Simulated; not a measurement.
# Tm2Si4Ru4, PBE +U: a self-consistent calculation at fixed positions

Program: an electronic-structure code (development build), plane waves with its own PAW datasets. The cell matches entry 1538177 of the Crystallography Open Database, at 0.994 times its volume per atom.

## Input

Lengths are in Å, energies in eV and positions fractional. Keys for the starting density, mixing and convergence are left out.

```yaml
crystal:
  lattice:
    - [0.0, 4.13481942, 0.0]
    - [2.06740971, -2.06740971, 4.72559346]
    - [-4.13481942, 0.0, 9.45118693]
  atoms:
    - { symbol: Tm, position: [0.0, 0.0, 0.0] }
    - { symbol: Tm, position: [0.5, 0.0, 0.5] }
    - { symbol: Si, position: [0.1875, 0.375, 0.1875] }
    - { symbol: Si, position: [0.6875, 0.375, 0.6875] }
    - { symbol: Si, position: [0.3125, 0.625, 0.3125] }
    - { symbol: Si, position: [0.8125, 0.625, 0.8125] }
    - { symbol: Ru, position: [0.125, 0.25, 0.625] }
    - { symbol: Ru, position: [0.625, 0.25, 0.125] }
    - { symbol: Ru, position: [0.375, 0.75, 0.875] }
    - { symbol: Ru, position: [0.875, 0.75, 0.375] }
kpoints:
  mp_grid: { grid: [5, 5, 3], shift: [0.0, 0.5, 0.0] }
magnetization:
  spin_polarized: true
scf:
  occupations: { method: fermi_dirac, width: 0.0626 }
hamiltonian:
  pseudopotentials: { kind: paw }
  xc: pbe
  hubbard:
    projectors: all-electron-ortho-atomic
    sites: [{ species: Tm, l: f, u: 6.82, j: 0.86 }]
basis:
  ecutwfc: 420
```

## Result

- Free energy: -51887.9790 eV per cell, -5188.7979 eV per atom (its zero depends on the PAW datasets)
- Energy extrapolated to zero smearing: -51887.9445 eV per cell
- Valence electrons: 126
- k-points at the start of the run: 24
- Spin: collinear
- Total spin moment of the cell: about 4.0 μB

Electrons near each atom are the smooth valence density's integral over a sphere (radii in Å: Tm 1.40, Si 1.40, Ru 1.40). The spheres may overlap, only waves up to 11 Å⁻¹ are summed, and the values aren't ionic charges. The spin moments are the program's own, from other spheres that don't overlap.

| Atom | Electrons | Spin moment, μB |
|---|---|---|
| Tm 1 | 20.67 | 1.99 |
| Tm 2 | 20.67 | 1.99 |
| Si 3 | 4.11 | 0.00 |
| Si 4 | 4.11 | 0.00 |
| Si 5 | 4.11 | 0.00 |
| Si 6 | 4.11 | 0.00 |
| Ru 7 | 15.53 | 0.00 |
| Ru 8 | 15.53 | 0.00 |
| Ru 9 | 15.53 | 0.00 |
| Ru 10 | 15.53 | 0.00 |

Long-wave Fourier components of the smooth valence density, as its integral over the cell times exp(-iG·r), in electrons:

| h k l | d, Å | Re | Im |
|---|---|---|---|
| 0 1 2 | 4.726 | -13.7 | 0.00 |
| 0 0 2 | 3.788 | 29.9 | 0.00 |
| 1 0 1 | 3.788 | 29.9 | 0.00 |
| 1 -1 -1 | 3.788 | 29.9 | 0.00 |
| 0 1 0 | 3.788 | 29.9 | 0.00 |
| 1 0 -1 | 2.924 | -3.13 | 0.00 |
| 1 -1 1 | 2.924 | -3.13 | 0.00 |
| 0 1 4 | 2.506 | 29.2 | 0.00 |
| 1 1 3 | 2.506 | 29.2 | 0.00 |
| 1 -2 -3 | 2.506 | 29.2 | 0.00 |
| 0 2 2 | 2.506 | 29.2 | 0.00 |
| 1 0 3 | 2.486 | 59.0 | 0.00 |
| 1 -1 -3 | 2.486 | 59.0 | 0.00 |
| 1 1 1 | 2.486 | 59.0 | 0.00 |

This state isn't known to be the ground state. An open f shell has many self-consistent states, and a run often ends in a higher one.
